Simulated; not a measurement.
# B2O6Li2Cd2, r2SCAN: a self-consistent calculation at fixed positions

Program: an electronic-structure code (development build), plane waves with its own PAW datasets. The cell is a known structure type with other elements put in, at an estimated volume, with no exact symmetry. It was generated, and needn't be a real material.

## Input

Lengths are in Å, energies in eV and positions fractional. Keys for the starting density, mixing and convergence are left out.

```yaml
crystal:
  lattice:
    - [1.99329791, 4.10594159, 2.66662003]
    - [6.20559715, -0.04720091, 0.01838007]
    - [-0.05029285, 0.12752245, -5.31329508]
  atoms:
    - { symbol: B, position: [0.190543, 0.739672, 0.931269] }
    - { symbol: B, position: [0.807251, 0.263643, 0.073871] }
    - { symbol: O, position: [0.367172, 0.817645, 0.849949] }
    - { symbol: O, position: [0.626238, 0.181894, 0.135088] }
    - { symbol: O, position: [0.269482, 0.701968, 0.22813] }
    - { symbol: O, position: [0.73073, 0.301642, 0.782563] }
    - { symbol: Li, position: [0.427168, 0.333964, 0.365652] }
    - { symbol: Li, position: [0.57284, 0.664493, 0.63991] }
    - { symbol: Cd, position: [0.16071, 0.231865, 0.738116] }
    - { symbol: Cd, position: [0.848552, 0.765098, 0.260352] }
    - { symbol: O, position: [0.050298, 0.3199, 0.289887] }
    - { symbol: O, position: [0.958588, 0.683398, 0.714635] }
kpoints:
  mp_grid: { grid: [4, 3, 4], shift: [0.5, 0.0, 0.5] }
magnetization:
  spin_polarized: false
scf:
  occupations: { method: fermi_dirac }
  lower_state_search: "off"
hamiltonian:
  pseudopotentials: { kind: paw }
  xc: r2scan
basis:
  ecutwfc: 500
```

## Result

- Free energy: -20681.1615 eV per cell, -1723.4301 eV per atom (its zero depends on the PAW datasets)
- Energy extrapolated to zero smearing: -20681.1615 eV per cell
- Valence electrons: 88
- k-points at the start of the run: 24
- Spin: not polarised

Electrons near each atom are the smooth valence density's integral over a sphere (radii in Å: B 1.15, O 0.95, Li 1.40, Cd 1.40). The spheres may overlap, only waves up to 11 Å⁻¹ are summed, and the values aren't ionic charges.

| Atom | Electrons |
|---|---|
| B 1 | 4.99 |
| B 2 | 5.06 |
| O 3 | 5.84 |
| O 4 | 5.87 |
| O 5 | 5.85 |
| O 6 | 5.87 |
| Li 7 | 3.62 |
| Li 8 | 3.67 |
| Cd 9 | 18.65 |
| Cd 10 | 18.64 |
| O 11 | 5.86 |
| O 12 | 5.89 |

Long-wave Fourier components of the smooth valence density, as its integral over the cell times exp(-iG·r), in electrons:

| h k l | d, Å | Re | Im |
|---|---|---|---|
| 0 1 0 | 5.631 | -2.72 | 0.13 |
| 0 0 1 | 4.532 | 4.14 | 0.30 |
| 1 0 -1 | 4.439 | -24.1 | 1.65 |
| 1 1 0 | 4.344 | -13.7 | 0.70 |
| 1 0 0 | 4.184 | 16.6 | -0.94 |
| 1 1 -1 | 3.983 | -14.5 | 0.30 |
| 0 1 1 | 3.959 | 24.0 | 0.05 |
| 0 1 -1 | 3.217 | -14.3 | -0.63 |
| 1 -1 -1 | 3.138 | -9.02 | -0.69 |
| 1 2 0 | 2.989 | -16.3 | 0.72 |
| 1 -1 0 | 2.836 | 6.41 | -1.16 |
| 0 2 0 | 2.815 | -47.6 | -0.20 |
| 1 2 -1 | 2.688 | 8.52 | -0.26 |
| 1 1 1 | 2.670 | 26.9 | 0.38 |

This state isn't known to be the ground state.
